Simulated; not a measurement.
# SnZn, r2SCAN: a self-consistent calculation at fixed positions

Program: an electronic-structure code (development build), plane waves with its own PAW datasets. The cell is a known structure type with other elements put in, at an estimated volume. It was generated, and needn't be a real material.

## Input

Lengths are in Å, energies in eV and positions fractional. Keys for the starting density, mixing and convergence are left out.

```yaml
crystal:
  lattice:
    - [3.221759, 0.0, 0.0]
    - [0.0, 3.221759, 0.0]
    - [0.0, 0.0, 3.221759]
  atoms:
    - { symbol: Sn, position: [0.0, 0.0, 0.0] }
    - { symbol: Zn, position: [0.5, 0.5, 0.5] }
kpoints:
  mp_grid: { grid: [6, 6, 6], shift: [0.0, 0.0, 0.0] }
magnetization:
  spin_polarized: false
scf:
  occupations: { method: methfessel_paxton, width: 0.1253 }
  lower_state_search: "off"
hamiltonian:
  pseudopotentials: { kind: paw }
  xc: r2scan
basis:
  ecutwfc: 500
```

## Result

- Free energy: -9363.1376 eV per cell, -4681.5688 eV per atom (its zero depends on the PAW datasets)
- Energy extrapolated to zero smearing: -9363.1370 eV per cell
- Valence electrons: 26
- k-points at the start of the run: 20
- Spin: not polarised

Electrons near each atom are the smooth valence density's integral over a sphere (radii in Å: Sn 1.40, Zn 1.40). The spheres may overlap, only waves up to 11 Å⁻¹ are summed, and the values aren't ionic charges.

| Atom | Electrons |
|---|---|
| Sn 1 | 12.43 |
| Zn 2 | 11.46 |

Long-wave Fourier components of the smooth valence density, as its integral over the cell times exp(-iG·r), in electrons:

| h k l | d, Å | Re | Im |
|---|---|---|---|
| 0 0 1 | 3.222 | -0.13 | 0.00 |
| 0 1 0 | 3.222 | -0.13 | 0.00 |
| 1 0 0 | 3.222 | -0.13 | 0.00 |
| 0 1 1 | 2.278 | 13.2 | 0.00 |
| 0 1 -1 | 2.278 | 13.2 | 0.00 |
| 1 0 1 | 2.278 | 13.2 | 0.00 |
| 1 0 -1 | 2.278 | 13.2 | 0.00 |
| 1 1 0 | 2.278 | 13.2 | 0.00 |
| 1 -1 0 | 2.278 | 13.2 | 0.00 |
| 1 1 1 | 1.860 | -1.28 | 0.00 |
| 1 1 -1 | 1.860 | -1.28 | 0.00 |
| 1 -1 1 | 1.860 | -1.28 | 0.00 |
| 1 -1 -1 | 1.860 | -1.28 | 0.00 |
| 0 0 2 | 1.611 | 8.97 | 0.00 |

This state isn't known to be the ground state.
